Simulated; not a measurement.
# Pb4Mg4Ba2, PBE: a self-consistent calculation at fixed positions

Program: an electronic-structure code (development build), plane waves with its own PAW datasets. The cell is strained, with displaced atoms. It was generated, and needn't be a real material.

## Input

Lengths are in Å, energies in eV and positions fractional. Keys for the starting density, mixing and convergence are left out.

```yaml
crystal:
  lattice:
    - [5.086864, 0.002982, 0.004079]
    - [0.002982, 5.086911, 0.00523]
    - [0.009878, 0.012667, 12.28328]
  atoms:
    - { symbol: Pb, position: [0.020379, 0.478941, 0.878092] }
    - { symbol: Pb, position: [0.503044, 0.991012, 0.118447] }
    - { symbol: Mg, position: [0.050105, 0.967626, 0.000361] }
    - { symbol: Mg, position: [0.444085, 0.529675, 0.975262] }
    - { symbol: Mg, position: [0.001054, 0.486063, 0.639456] }
    - { symbol: Mg, position: [0.471795, 0.005264, 0.375804] }
    - { symbol: Ba, position: [0.02422, 0.498365, 0.256417] }
    - { symbol: Ba, position: [0.513977, 0.926157, 0.759809] }
    - { symbol: Pb, position: [0.003903, 0.950741, 0.489798] }
    - { symbol: Pb, position: [0.461494, 0.470813, 0.511975] }
kpoints:
  mp_grid: { grid: [4, 4, 2], shift: [0.5, 0.5, 0.5] }
magnetization:
  spin_polarized: false
scf:
  occupations: { method: methfessel_paxton, width: 0.0806 }
  lower_state_search: "off"
hamiltonian:
  pseudopotentials: { kind: paw }
  xc: pbe
basis:
  ecutwfc: 420
```

## Result

- Free energy: -67222.3169 eV per cell, -6722.2317 eV per atom (its zero depends on the PAW datasets)
- Energy extrapolated to zero smearing: -67222.3147 eV per cell
- Valence electrons: 116
- k-points at the start of the run: 16
- Spin: not polarised

Electrons near each atom are the smooth valence density's integral over a sphere (radii in Å: Pb 1.40, Mg 1.40, Ba 1.40). The spheres may overlap, only waves up to 11 Å⁻¹ are summed, and the values aren't ionic charges.

| Atom | Electrons |
|---|---|
| Pb 1 | 12.25 |
| Pb 2 | 12.14 |
| Mg 3 | 8.92 |
| Mg 4 | 9.02 |
| Mg 5 | 8.90 |
| Mg 6 | 8.91 |
| Ba 7 | 7.33 |
| Ba 8 | 7.35 |
| Pb 9 | 12.10 |
| Pb 10 | 12.10 |

Long-wave Fourier components of the smooth valence density, as its integral over the cell times exp(-iG·r), in electrons:

| h k l | d, Å | Re | Im |
|---|---|---|---|
| 0 0 1 | 12.283 | -0.80 | 2.46 |
| 0 0 2 | 6.142 | 26.1 | 4.08 |
| 0 1 0 | 5.087 | -0.94 | 5.66 |
| 1 0 0 | 5.087 | 0.41 | -11.7 |
| 0 1 1 | 4.703 | -0.34 | -15.9 |
| 1 0 1 | 4.702 | -1.21 | 9.76 |
| 1 0 -1 | 4.697 | 0.29 | -14.4 |
| 0 1 -1 | 4.696 | 1.49 | 20.3 |
| 0 0 3 | 4.094 | -4.31 | 1.65 |
| 0 1 2 | 3.922 | 2.60 | -1.04 |
| 1 0 2 | 3.921 | 2.12 | -3.66 |
| 1 0 -2 | 3.914 | -4.43 | -10.7 |
| 0 1 -2 | 3.914 | 2.51 | 5.14 |
| 1 1 0 | 3.599 | -9.77 | 3.50 |

This state isn't known to be the ground state.
